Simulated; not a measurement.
# P3Ca3Ag3, r2SCAN: a self-consistent calculation at fixed positions

Program: an electronic-structure code (development build), plane waves with its own PAW datasets. The cell is a crystal's, with a point defect. It was generated, and needn't be a real material.

## Input

Lengths are in Å, energies in eV and positions fractional. Keys for the starting density, mixing and convergence are left out.

```yaml
crystal:
  lattice:
    - [7.027481, 0.007796, 0.004099]
    - [-3.506989, 6.075377, 0.014051]
    - [0.002429, 0.011015, 4.166631]
  atoms:
    - { symbol: P, position: [0.33112, 0.645493, 0.027711] }
    - { symbol: Ca, position: [0.685576, 0.320963, 0.029183] }
    - { symbol: Ag, position: [0.210469, 0.96607, 0.935023] }
    - { symbol: Ag, position: [0.762124, 0.725229, 0.059096] }
    - { symbol: Ag, position: [0.979954, 0.226316, 0.921037] }
    - { symbol: Ca, position: [0.581312, 0.998553, 0.489558] }
    - { symbol: Ca, position: [0.407597, 0.397888, 0.487141] }
    - { symbol: P, position: [0.996529, 0.583993, 0.501844] }
    - { symbol: P, position: [0.024701, 0.960079, 0.452856] }
kpoints:
  mp_grid: { grid: [3, 3, 4], shift: [0.5, 0.5, 0.5] }
magnetization:
  spin_polarized: false
scf:
  occupations: { method: fermi_dirac }
  lower_state_search: "off"
hamiltonian:
  pseudopotentials: { kind: paw }
  xc: r2scan
basis:
  ecutwfc: 500
```

## Result

- Free energy: -30553.0730 eV per cell, -3394.7859 eV per atom (its zero depends on the PAW datasets)
- Energy extrapolated to zero smearing: -30553.0003 eV per cell
- Valence electrons: 102
- k-points at the start of the run: 18
- Spin: not polarised

Electrons near each atom are the smooth valence density's integral over a sphere (radii in Å: P 1.39, Ca 1.40, Ag 1.40). The spheres may overlap, only waves up to 11 Å⁻¹ are summed, and the values aren't ionic charges.

| Atom | Electrons |
|---|---|
| P 1 | 4.35 |
| Ca 2 | 8.83 |
| Ag 3 | 18.29 |
| Ag 4 | 18.22 |
| Ag 5 | 18.15 |
| Ca 6 | 8.52 |
| Ca 7 | 8.54 |
| P 8 | 4.24 |
| P 9 | 4.64 |

Long-wave Fourier components of the smooth valence density, as the integral over the cell of the density times exp(-iG·r), in electrons:

| h k l | d, Å | Re | Im |
|---|---|---|---|
| 1 0 0 | 6.090 | 10.7 | 5.82 |
| 0 1 0 | 6.079 | 12.5 | -2.77 |
| 1 -1 0 | 6.078 | 11.8 | -6.43 |
| 0 0 1 | 4.167 | 31.5 | 4.11 |
| 1 1 0 | 3.514 | 1.67 | -17.0 |
| 2 -1 0 | 3.514 | -4.54 | 9.92 |
| 1 -2 0 | 3.507 | -20.2 | -18.7 |
| 0 1 1 | 3.445 | 16.3 | 8.81 |
| 1 0 1 | 3.445 | 28.6 | 14.7 |
| 1 -1 -1 | 3.439 | 10.1 | -2.10 |
| 1 -1 1 | 3.434 | 4.61 | -11.0 |
| 1 0 -1 | 3.433 | 8.73 | -1.84 |
| 0 1 -1 | 3.428 | -2.70 | -5.64 |
| 2 0 0 | 3.045 | -7.82 | -3.23 |

This state isn't known to be the ground state.
